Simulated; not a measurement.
# Na4MgRb2, a composed functional: a self-consistent calculation at fixed positions

Program: an electronic-structure code (development build), plane waves with its own PAW datasets. The cell is a crystal's, with a point defect. It was generated, and needn't be a real material.

## Input

Lengths are in Å, energies in eV and positions fractional. Keys for the starting density, mixing and convergence are left out.

```yaml
crystal:
  lattice:
    - [5.300433, -0.030191, -0.094615]
    - [-2.676363, 4.751889, 0.051484]
    - [-0.188323, 0.009599, 10.706989]
  atoms:
    - { symbol: Na, position: [0.2619, 0.621043, 0.567707] }
    - { symbol: Na, position: [0.703584, 0.360802, 0.080073] }
    - { symbol: Na, position: [0.348228, 0.631874, 0.908337] }
    - { symbol: Na, position: [0.746569, 0.380066, 0.412279] }
    - { symbol: Mg, position: [0.027621, 0.006193, 0.251298] }
    - { symbol: Rb, position: [0.383243, 0.701791, 0.254038] }
    - { symbol: Rb, position: [0.604076, 0.351427, 0.749233] }
kpoints:
  mp_grid: { grid: [4, 4, 2], shift: [0.0, 0.0, 0.0] }
magnetization:
  spin_polarized: false
scf:
  occupations: { method: fermi_dirac }
  lower_state_search: "off"
hamiltonian:
  pseudopotentials: { kind: paw }
  xc: { exchange: rpw86, correlation: lyp }
basis:
  ecutwfc: 420
```

## Result

- Free energy: -14523.9402 eV per cell, -2074.8486 eV per atom (its zero depends on the PAW datasets)
- Energy extrapolated to zero smearing: -14523.8592 eV per cell
- Valence electrons: 64
- k-points at the start of the run: 20
- Spin: not polarised

Electrons near each atom are the smooth valence density's integral over a sphere (radii in Å: Na 1.40, Mg 1.40, Rb 1.40). The spheres may overlap, only waves up to 11 Å⁻¹ are summed, and the values aren't ionic charges.

| Atom | Electrons |
|---|---|
| Na 1 | 8.34 |
| Na 2 | 8.32 |
| Na 3 | 8.33 |
| Na 4 | 8.35 |
| Mg 5 | 8.93 |
| Rb 6 | 7.53 |
| Rb 7 | 7.45 |

Long-wave Fourier components of the smooth valence density, as its integral over the cell times exp(-iG·r), in electrons:

| h k l | d, Å | Re | Im |
|---|---|---|---|
| 0 0 1 | 10.702 | -0.74 | -10.1 |
| 0 0 2 | 5.351 | -5.77 | 2.07 |
| 0 1 0 | 4.737 | -18.5 | 0.43 |
| 1 -1 0 | 4.646 | -10.2 | -0.36 |
| 1 0 0 | 4.602 | -8.44 | -0.72 |
| 0 1 1 | 4.334 | 0.40 | -10.6 |
| 0 1 -1 | 4.329 | 1.89 | 8.92 |
| 1 -1 -1 | 4.312 | 6.09 | 4.10 |
| 1 0 -1 | 4.274 | -9.91 | 11.6 |
| 1 -1 1 | 4.213 | 1.16 | -4.00 |
| 1 0 1 | 4.182 | 0.30 | -8.13 |
| 0 0 3 | 3.567 | -1.48 | 7.30 |
| 1 -1 -2 | 3.565 | -10.4 | 1.26 |
| 0 1 2 | 3.549 | -14.8 | -1.43 |

This state isn't known to be the ground state.
